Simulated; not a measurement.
# BeRh, a composed functional: a self-consistent calculation at fixed positions

Program: an electronic-structure code (development build), plane waves with its own PAW datasets. The cell is a known structure type with other elements put in, at an estimated volume. It was generated, and needn't be a real material.

## Input

Lengths are in Å, energies in eV and positions fractional. Keys for the starting density, mixing and convergence are left out.

```yaml
crystal:
  lattice:
    - [2.79450051, 0.0, 0.0]
    - [0.0, 2.79450051, 0.0]
    - [0.0, 0.0, 2.79450051]
  atoms:
    - { symbol: Be, position: [0.0, 0.0, 0.0] }
    - { symbol: Rh, position: [0.5, 0.5, 0.5], spin: 0.7 }
  symmetry: { detect: false, time_reversal: true }
kpoints:
  mp_grid: { grid: [4, 4, 4], shift: [0, 0, 0] }
magnetization:
  spin_polarized: true
scf:
  occupations: { method: fermi_dirac, width: 0.0432 }
hamiltonian:
  pseudopotentials: { kind: paw }
  xc:
    exchange: pbe
    correlation: pbe
    exx: { coeff: 0.498, omega: 0.199 }
basis:
  ecutwfc: 420
```

## Result

The hybrid ran on the mesh above. Its free energy and density were then corrected to a 6×6×6 mesh, by adding the change that a PBE run showed between the two meshes.

- Free energy: -6501.4159 eV per cell, -3250.7079 eV per atom (its zero depends on the PAW datasets)
- Valence electrons: 19
- k-points at the start of the run: 36
- Spin: collinear
- Total spin moment of the cell: about 0.0 μB

Electrons near each atom are the smooth valence density's integral over a sphere (radii in Å: Be 1.31, Rh 1.40). The spheres may overlap, only waves up to 11 Å⁻¹ are summed, and the values aren't ionic charges. The spin moments are the program's own, from other spheres that don't overlap.

| Atom | Electrons | Spin moment, μB |
|---|---|---|
| Be 1 | 2.25 | -0.02 |
| Rh 2 | 16.61 | 0.01 |

Long-wave Fourier components of the smooth valence density, as its integral over the cell times exp(-iG·r), in electrons:

| h k l | d, Å | Re | Im |
|---|---|---|---|
| 0 0 1 | 2.795 | -9.65 | 0.00 |
| 0 1 0 | 2.795 | -9.65 | 0.00 |
| 1 0 0 | 2.795 | -9.67 | 0.00 |
| 0 1 1 | 1.976 | 6.54 | 0.00 |
| 0 1 -1 | 1.976 | 6.54 | 0.00 |
| 1 0 1 | 1.976 | 6.53 | 0.00 |
| 1 0 -1 | 1.976 | 6.53 | 0.00 |
| 1 1 0 | 1.976 | 6.53 | 0.00 |
| 1 -1 0 | 1.976 | 6.53 | 0.00 |
| 1 1 1 | 1.613 | -4.56 | 0.00 |
| 1 1 -1 | 1.613 | -4.56 | 0.00 |
| 1 -1 1 | 1.613 | -4.56 | 0.00 |
| 1 -1 -1 | 1.613 | -4.56 | 0.00 |
| 0 0 2 | 1.397 | 2.98 | 0.00 |

This state isn't known to be the ground state.
